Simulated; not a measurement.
# Ge2Ni8Zr2Mg2Sn2, a composed functional: a self-consistent calculation at fixed positions

Program: an electronic-structure code (development build), plane waves with its own PAW datasets. The cell is a stack of two films. It was generated, and needn't be a real material.

## Input

Lengths are in Å, energies in eV and positions fractional. Keys for the starting density, mixing and convergence are left out.

```yaml
crystal:
  lattice:
    - [4.253432, -0.093689, -0.019937]
    - [2.04558, 3.764451, -0.007894]
    - [-0.06839, 0.008219, 14.89589]
  atoms:
    - { symbol: Ge, position: [0.207655, 0.499253, 0.03606] }
    - { symbol: Ge, position: [0.603755, 0.818378, 0.265246] }
    - { symbol: Ni, position: [0.226777, 0.442241, 0.197382] }
    - { symbol: Ni, position: [0.527929, 0.773149, 0.435043] }
    - { symbol: Ni, position: [0.521861, 0.707439, 0.079379] }
    - { symbol: Ni, position: [0.848858, 0.098879, 0.308963] }
    - { symbol: Zr, position: [0.921, 0.113305, 0.15318] }
    - { symbol: Zr, position: [0.269953, 0.428754, 0.365612] }
    - { symbol: Mg, position: [0.16115, 0.993593, 0.644293] }
    - { symbol: Mg, position: [0.390804, 0.350518, 0.890905] }
    - { symbol: Sn, position: [0.446975, 0.35699, 0.530884] }
    - { symbol: Sn, position: [0.790892, 0.655972, 0.768639] }
    - { symbol: Ni, position: [0.847234, 0.623764, 0.571934] }
    - { symbol: Ni, position: [0.12126, 0.079976, 0.823754] }
    - { symbol: Ni, position: [0.364877, 0.383462, 0.693441] }
    - { symbol: Ni, position: [0.823364, 0.60806, 0.957202] }
kpoints:
  mp_grid: { grid: [5, 5, 2], shift: [0.0, 0.0, 0.5] }
magnetization:
  spin_polarized: false
scf:
  occupations: { method: fermi_dirac }
  lower_state_search: "off"
hamiltonian:
  pseudopotentials: { kind: paw }
  xc: { exchange: pbe, correlation: vwn5 }
basis:
  ecutwfc: 420
```

## Result

- Free energy: -80114.9444 eV per cell, -5007.1840 eV per atom (its zero depends on the PAW datasets)
- Energy extrapolated to zero smearing: -80114.7932 eV per cell
- Valence electrons: 244
- k-points at the start of the run: 25
- Spin: not polarised

Electrons near each atom are the smooth valence density's integral over a sphere (radii in Å: Ge 1.40, Ni 1.38, Zr 1.40, Mg 1.40, Sn 1.40). The spheres may overlap, only waves up to 11 Å⁻¹ are summed, and the values aren't ionic charges.

| Atom | Electrons |
|---|---|
| Ge 1 | 14.33 |
| Ge 2 | 13.59 |
| Ni 3 | 18.12 |
| Ni 4 | 17.94 |
| Ni 5 | 18.29 |
| Ni 6 | 18.39 |
| Zr 7 | 10.40 |
| Zr 8 | 10.46 |
| Mg 9 | 9.28 |
| Mg 10 | 9.44 |
| Sn 11 | 12.80 |
| Sn 12 | 12.51 |
| Ni 13 | 17.89 |
| Ni 14 | 17.76 |
| Ni 15 | 17.87 |
| Ni 16 | 18.35 |

Long-wave Fourier components of the smooth valence density, as its integral over the cell times exp(-iG·r), in electrons:

| h k l | d, Å | Re | Im |
|---|---|---|---|
| 0 0 1 | 14.895 | 2.30 | -8.74 |
| 0 0 2 | 7.448 | -9.97 | -7.40 |
| 0 0 3 | 4.965 | 4.70 | 4.70 |
| 0 1 0 | 3.809 | -40.0 | 14.0 |
| 1 0 0 | 3.782 | -11.2 | -7.18 |
| 0 0 4 | 3.724 | 5.01 | -13.8 |
| 0 1 1 | 3.691 | -3.65 | -6.42 |
| 0 1 -1 | 3.689 | -21.8 | 10.4 |
| 1 0 -1 | 3.673 | 3.38 | -20.3 |
| 1 0 1 | 3.658 | 26.4 | 3.93 |
| 1 1 0 | 3.645 | -29.2 | -1.37 |
| 1 1 -1 | 3.547 | -11.0 | 3.88 |
| 1 1 1 | 3.534 | 5.47 | -17.1 |
| 0 1 2 | 3.392 | -26.6 | 54.9 |

This state isn't known to be the ground state.
